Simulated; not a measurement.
# Nd2As4, PBE: a self-consistent calculation at fixed positions

Program: an electronic-structure code (development build), plane waves with its own PAW datasets. The cell is a known structure type with other elements put in, at an estimated volume. It was generated, and needn't be a real material.

## Input

Lengths are in Å, energies in eV and positions fractional. Keys for the starting density, mixing and convergence are left out.

```yaml
crystal:
  lattice:
    - [4.174124, 0.0, 0.0]
    - [0.0, 4.174124, 0.0]
    - [0.0, 0.0, 8.642455]
  atoms:
    - { symbol: Nd, position: [0.0, 0.5, 0.281], spin: 3, spin_axis: [0.44721, 0.0, 0.89443] }
    - { symbol: Nd, position: [0.5, 0.0, 0.719], spin: 3, spin_axis: [0.44721, 0.0, -0.89443] }
    - { symbol: As, position: [0.0, 0.0, 0.0] }
    - { symbol: As, position: [0.5, 0.5, 0.0] }
    - { symbol: As, position: [0.0, 0.5, 0.639] }
    - { symbol: As, position: [0.5, 0.0, 0.361] }
kpoints:
  mp_grid: { grid: [4, 4, 2], shift: [0.5, 0.5, 0.5] }
magnetization:
  noncollinear: true
  spin_orbit: false
scf:
  occupations: { method: fermi_dirac }
hamiltonian:
  pseudopotentials: { kind: paw }
  xc: pbe
basis:
  ecutwfc: 420
```

## Result

- Free energy: -34091.2020 eV per cell, -5681.8670 eV per atom (its zero depends on the PAW datasets)
- Energy extrapolated to zero smearing: -34091.0427 eV per cell
- Valence electrons: 88
- k-points at the start of the run: 32 (the crystal's symmetry wasn't imposed)
- Spin: spinor wavefunctions
- Total spin moment of the cell: about (0.0, 0.0, 0.0) μB

Electrons near each atom are the smooth valence density's integral over a sphere (radii in Å: Nd 1.40, As 1.40). The spheres may overlap, only waves up to 11 Å⁻¹ are summed, and the values aren't ionic charges. The spin moments are the program's own, under a smooth weight round each atom that overlaps its neighbours', so an atom can show some of a neighbour's spin and they needn't add up to the total.

| Atom | Electrons | Spin moment (x, y, z), μB |
|---|---|---|
| Nd 1 | 11.52 | 0.02, 0.00, 2.89 |
| Nd 2 | 11.52 | 0.02, 0.00, -2.89 |
| As 3 | 13.81 | 0.00, 0.00, 0.00 |
| As 4 | 13.81 | 0.00, 0.00, 0.00 |
| As 5 | 13.96 | 0.00, 0.00, 0.08 |
| As 6 | 13.96 | 0.00, 0.00, -0.08 |

Long-wave Fourier components of the smooth valence density, as the integral over the cell of the density times exp(-iG·r), in electrons:

| h k l | d, Å | Re | Im |
|---|---|---|---|
| 0 0 1 | 8.643 | 5.21 | 0.00 |
| 0 0 2 | 4.321 | 2.61 | 0.00 |
| 0 1 1 | 3.759 | 0.00 | -1.29 |
| 0 1 -1 | 3.759 | 0.00 | 1.29 |
| 1 0 1 | 3.759 | 0.00 | 1.29 |
| 1 0 -1 | 3.759 | 0.00 | -1.29 |
| 0 1 2 | 3.002 | 0.00 | 14.9 |
| 0 1 -2 | 3.002 | 0.00 | -14.9 |
| 1 0 2 | 3.002 | 0.00 | -14.9 |
| 1 0 -2 | 3.002 | 0.00 | 14.9 |
| 1 1 0 | 2.952 | -12.7 | 0.00 |
| 1 -1 0 | 2.952 | -12.7 | 0.00 |
| 0 0 3 | 2.881 | 43.1 | 0.00 |
| 1 1 1 | 2.793 | 33.6 | -0.01 |

A later search on this cell and these settings reached a state 6.8 meV per atom lower, so the state above isn't the ground state. An open f shell has many self-consistent states, and a run often ends in a higher one.
